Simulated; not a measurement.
# Cl6Ga2, r2SCAN: a self-consistent calculation at fixed positions

Program: an electronic-structure code (development build), plane waves with its own PAW datasets. The cell is strained, with displaced atoms. It was generated, and needn't be a real material.

## Input

Lengths are in Å, energies in eV and positions fractional. Keys for the starting density, mixing and convergence are left out.

```yaml
crystal:
  lattice:
    - [-0.188693, 7.012152, -0.058549]
    - [6.153381, -3.670518, -0.062939]
    - [-1.893482, 3.606209, -5.911363]
  atoms:
    - { symbol: Cl, position: [0.728795, 0.996011, 0.00098] }
    - { symbol: Cl, position: [0.265893, 0.992998, 0.001731] }
    - { symbol: Cl, position: [0.311897, 0.1714, 0.557102] }
    - { symbol: Cl, position: [0.685209, 0.817399, 0.437106] }
    - { symbol: Cl, position: [0.185991, 0.566047, 0.197614] }
    - { symbol: Cl, position: [0.806106, 0.455995, 0.815649] }
    - { symbol: Ga, position: [0.347047, 0.905315, 0.231469] }
    - { symbol: Ga, position: [0.656847, 0.08481, 0.770405] }
kpoints:
  mp_grid: { grid: [3, 3, 3], shift: [0.0, 0.0, 0.0] }
magnetization:
  spin_polarized: false
scf:
  occupations: { method: fermi_dirac, width: 0.0214 }
  lower_state_search: "off"
hamiltonian:
  pseudopotentials: { kind: paw }
  xc: r2scan
basis:
  ecutwfc: 500
```

## Result

- Free energy: -14091.8152 eV per cell, -1761.4769 eV per atom (its zero depends on the PAW datasets)
- Energy extrapolated to zero smearing: -14091.8152 eV per cell
- Valence electrons: 68
- k-points at the start of the run: 14
- Spin: not polarised

Electrons near each atom are the smooth valence density's integral over a sphere (radii in Å: Cl 1.28, Ga 1.40). The spheres may overlap, only waves up to 11 Å⁻¹ are summed, and the values aren't ionic charges.

| Atom | Electrons |
|---|---|
| Cl 1 | 6.26 |
| Cl 2 | 6.25 |
| Cl 3 | 6.21 |
| Cl 4 | 6.18 |
| Cl 5 | 6.34 |
| Cl 6 | 6.20 |
| Ga 7 | 12.50 |
| Ga 8 | 12.14 |

Long-wave Fourier components of the smooth valence density, as the integral over the cell of the density times exp(-iG·r), in electrons:

| h k l | d, Å | Re | Im |
|---|---|---|---|
| 0 0 1 | 5.908 | 7.65 | -0.48 |
| 1 -1 1 | 5.839 | -11.5 | 0.89 |
| 0 1 0 | 5.816 | 24.7 | 1.94 |
| 1 0 0 | 5.548 | -14.2 | 0.16 |
| 1 -1 0 | 5.113 | -21.6 | -0.05 |
| 1 0 1 | 5.020 | -21.1 | 0.68 |
| 0 1 -1 | 4.875 | -13.7 | 0.21 |
| 0 1 1 | 3.668 | 20.1 | 0.49 |
| 1 -1 2 | 3.587 | 22.5 | -0.71 |
| 1 -2 1 | 3.579 | -10.1 | 0.30 |
| 2 -1 1 | 3.502 | 27.8 | -0.45 |
| 1 0 -1 | 3.480 | 21.9 | 0.43 |
| 1 1 0 | 3.413 | -9.86 | -0.42 |
| 1 -2 0 | 3.114 | -5.28 | 2.05 |

This state isn't known to be the ground state.
